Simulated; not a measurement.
# Ba2Ir2Si8, a composed functional: a self-consistent calculation at fixed positions

Program: an electronic-structure code (development build), plane waves with its own PAW datasets. The cell is a known structure type with other elements put in, then strained and with its atoms displaced. It was generated, and needn't be a real material.

## Input

Lengths are in Å, energies in eV and positions fractional. Keys for the starting density, mixing and convergence are left out.

```yaml
crystal:
  lattice:
    - [7.993756, 0.006536, 0.001713]
    - [0.003324, 4.067953, 0.003321]
    - [0.001568, 0.005973, 7.320232]
  atoms:
    - { symbol: Ba, position: [0.245411, 0.993282, 0.618428] }
    - { symbol: Ba, position: [0.749447, 0.994878, 0.395942] }
    - { symbol: Ir, position: [0.251457, 0.997718, 0.182139] }
    - { symbol: Ir, position: [0.743169, 0.995159, 0.814231] }
    - { symbol: Si, position: [0.068206, 0.487831, 0.300583] }
    - { symbol: Si, position: [0.437501, 0.506386, 0.296679] }
    - { symbol: Si, position: [0.57274, 0.505461, 0.699112] }
    - { symbol: Si, position: [0.930246, 0.50383, 0.707554] }
    - { symbol: Si, position: [0.250742, 0.501379, 0.942392] }
    - { symbol: Si, position: [0.75108, 0.496816, 0.048572] }
    - { symbol: Si, position: [0.002076, 0.00662, 0.999476] }
    - { symbol: Si, position: [0.501474, 0.993748, 0.005913] }
kpoints:
  mp_grid: { grid: [3, 5, 3], shift: [0.5, 0.5, 0.5] }
magnetization:
  spin_polarized: false
scf:
  occupations: { method: fermi_dirac, width: 0.0887 }
  lower_state_search: "off"
hamiltonian:
  pseudopotentials: { kind: paw }
  xc:
    exchange: { pbe: { weight: 1.0, kappa: 1.022, mu: 0.2183 } }
    correlation: pbe
basis:
  ecutwfc: 420
```

## Result

- Free energy: -40878.7383 eV per cell, -3406.5615 eV per atom (its zero depends on the PAW datasets)
- Energy extrapolated to zero smearing: -40878.6385 eV per cell
- Valence electrons: 86
- k-points at the start of the run: 23
- Spin: not polarised

Electrons near each atom are the smooth valence density's integral over a sphere (radii in Å: Ba 1.40, Ir 1.40, Si 1.40). The spheres may overlap, only waves up to 11 Å⁻¹ are summed, and the values aren't ionic charges.

| Atom | Electrons |
|---|---|
| Ba 1 | 7.48 |
| Ba 2 | 7.48 |
| Ir 3 | 16.18 |
| Ir 4 | 16.21 |
| Si 5 | 3.12 |
| Si 6 | 3.12 |
| Si 7 | 3.20 |
| Si 8 | 3.17 |
| Si 9 | 3.16 |
| Si 10 | 3.17 |
| Si 11 | 3.36 |
| Si 12 | 3.44 |

Long-wave Fourier components of the smooth valence density, as its integral over the cell times exp(-iG·r), in electrons:

| h k l | d, Å | Re | Im |
|---|---|---|---|
| 1 0 0 | 7.994 | -0.61 | 0.21 |
| 0 0 1 | 7.320 | 8.73 | 0.80 |
| 1 0 1 | 5.400 | -20.0 | -0.79 |
| 1 0 -1 | 5.397 | 19.4 | -0.62 |
| 0 1 0 | 4.068 | 27.9 | 0.99 |
| 2 0 0 | 3.997 | -30.3 | -1.38 |
| 0 0 2 | 3.660 | -14.0 | -0.41 |
| 1 1 0 | 3.628 | -0.65 | -0.48 |
| 1 -1 0 | 3.623 | -0.32 | 0.20 |
| 0 1 1 | 3.558 | 4.18 | 0.17 |
| 0 1 -1 | 3.553 | 4.92 | -0.32 |
| 2 0 1 | 3.509 | -2.21 | -0.66 |
| 2 0 -1 | 3.507 | -4.64 | 0.65 |
| 1 0 2 | 3.328 | -20.5 | 0.23 |

This state isn't known to be the ground state.
